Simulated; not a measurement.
# Sr2Se6Ta2, PBE with spin-orbit coupling: a self-consistent calculation at fixed positions

Program: an electronic-structure code (development build), plane waves with its own PAW datasets. The cell is a known structure type with other elements put in, at an estimated volume. It was generated, and needn't be a real material.

## Input

Lengths are in Å, energies in eV and positions fractional. Keys for the starting density, mixing and convergence are left out.

```yaml
crystal:
  lattice:
    - [7.106527, 0.0, 0.0]
    - [-3.553263, 6.154433, 0.0]
    - [0.0, 0.0, 5.96259]
  atoms:
    - { symbol: Sr, position: [0.3333, 0.6667, 0.75] }
    - { symbol: Sr, position: [0.6666, 0.3333, 0.25] }
    - { symbol: Se, position: [0.1686, 0.3372, 0.25] }
    - { symbol: Se, position: [0.8314, 0.1686, 0.75] }
    - { symbol: Se, position: [0.6628, 0.8314, 0.25] }
    - { symbol: Se, position: [0.8314, 0.6628, 0.75] }
    - { symbol: Se, position: [0.1686, 0.8314, 0.25] }
    - { symbol: Se, position: [0.3372, 0.1686, 0.75] }
    - { symbol: Ta, position: [0.0, 0.0, 0.0] }
    - { symbol: Ta, position: [0.0, 0.0, 0.5] }
kpoints:
  mp_grid: { grid: [3, 3, 3], shift: [0.0, 0.0, 0.5] }
magnetization:
  noncollinear: true
  spin_orbit: true
scf:
  occupations: { method: cold, width: 0.0354 }
hamiltonian:
  pseudopotentials: { kind: paw_fr }
  xc: pbe
basis:
  ecutwfc: 420
```

## Result

- Free energy: -59826.0166 eV per cell, -5982.6017 eV per atom (its zero depends on the PAW datasets)
- Energy extrapolated to zero smearing: -59826.0147 eV per cell
- Valence electrons: 142
- k-points at the start of the run: 8
- Spin: spinor wavefunctions, with every site's spin moment under 0.01 μB

Electrons near each atom are the smooth valence density's integral over a sphere (radii in Å: Sr 1.40, Se 1.40, Ta 1.40). The spheres may overlap, only waves up to 11 Å⁻¹ are summed, and the values aren't ionic charges.

| Atom | Electrons |
|---|---|
| Sr 1 | 7.87 |
| Sr 2 | 7.87 |
| Se 3 | 15.18 |
| Se 4 | 15.18 |
| Se 5 | 15.18 |
| Se 6 | 15.18 |
| Se 7 | 15.18 |
| Se 8 | 15.18 |
| Ta 9 | 11.36 |
| Ta 10 | 11.36 |

Long-wave Fourier components of the smooth valence density, as its integral over the cell times exp(-iG·r), in electrons:

| h k l | d, Å | Re | Im |
|---|---|---|---|
| 0 1 0 | 6.154 | 27.0 | 0.00 |
| 1 0 0 | 6.154 | 27.0 | 0.00 |
| 1 -1 0 | 6.154 | 27.0 | 0.00 |
| 0 1 1 | 4.282 | 12.4 | 0.00 |
| 0 1 -1 | 4.282 | -12.4 | 0.00 |
| 1 0 1 | 4.282 | -12.4 | 0.00 |
| 1 0 -1 | 4.282 | 12.4 | 0.00 |
| 1 -1 1 | 4.282 | 12.4 | 0.00 |
| 1 -1 -1 | 4.282 | -12.4 | 0.00 |
| 1 -2 0 | 3.553 | 2.19 | 0.00 |
| 1 1 0 | 3.553 | 2.19 | 0.00 |
| 2 -1 0 | 3.553 | 2.19 | 0.01 |
| 0 2 0 | 3.077 | -24.5 | 0.00 |
| 2 0 0 | 3.077 | -24.5 | 0.00 |

This state isn't known to be the ground state.
